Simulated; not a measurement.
# Ni2SnV, PBE: a self-consistent calculation at fixed positions

Program: an electronic-structure code (development build), plane waves with its own PAW datasets. The cell is strained, with displaced atoms. It was generated, and needn't be a real material.

## Input

Lengths are in Å, energies in eV and positions fractional. Keys for the starting density, mixing and convergence are left out.

```yaml
crystal:
  lattice:
    - [0.017862, 2.980898, 2.952577]
    - [2.976924, 0.030377, 2.940062]
    - [2.995453, 2.986912, 0.011848]
  atoms:
    - { symbol: Ni, position: [0.252429, 0.25248, 0.24013] }
    - { symbol: Ni, position: [0.733766, 0.76412, 0.755171] }
    - { symbol: Sn, position: [0.008727, 0.989737, 0.004489] }
    - { symbol: V, position: [0.509537, 0.482591, 0.510607] }
kpoints:
  mp_grid: { grid: [5, 5, 5], shift: [0.5, 0.5, 0.5] }
magnetization:
  spin_polarized: false
scf:
  occupations: { method: fermi_dirac }
  lower_state_search: "off"
hamiltonian:
  pseudopotentials: { kind: paw }
  xc: pbe
basis:
  ecutwfc: 420
```

## Result

- Free energy: -20616.3911 eV per cell, -5154.0978 eV per atom (its zero depends on the PAW datasets)
- Energy extrapolated to zero smearing: -20616.3233 eV per cell
- Valence electrons: 63
- k-points at the start of the run: 63
- Spin: not polarised

Electrons near each atom are the smooth valence density's integral over a sphere (radii in Å: Ni 1.38, Sn 1.40, V 1.40). The spheres may overlap, only waves up to 11 Å⁻¹ are summed, and the values aren't ionic charges.

| Atom | Electrons |
|---|---|
| Ni 1 | 18.07 |
| Ni 2 | 18.07 |
| Sn 3 | 12.81 |
| V 4 | 12.42 |

Long-wave Fourier components of the smooth valence density, as the integral over the cell of the density times exp(-iG·r), in electrons:

| h k l | d, Å | Re | Im |
|---|---|---|---|
| 1 1 1 | 3.443 | -0.77 | -0.01 |
| 0 0 1 | 3.425 | 1.35 | 0.38 |
| 1 0 0 | 3.416 | -1.74 | -0.02 |
| 0 1 0 | 3.397 | 1.04 | -0.47 |
| 0 1 1 | 2.977 | -10.7 | 1.68 |
| 1 0 1 | 2.969 | -10.9 | -3.33 |
| 1 1 0 | 2.940 | -10.8 | 0.73 |
| 1 1 2 | 2.115 | 33.5 | -0.31 |
| 2 1 1 | 2.098 | 33.2 | 0.21 |
| 1 0 -1 | 2.092 | 33.1 | 0.51 |
| 1 2 1 | 2.092 | 33.1 | -0.20 |
| 1 -1 0 | 2.089 | 32.8 | 0.41 |
| 0 1 -1 | 2.080 | 32.9 | 0.09 |
| 1 2 2 | 1.800 | 1.60 | -0.12 |

This state isn't known to be the ground state. Spin polarisation was switched off, and a magnetic state may lie much lower.
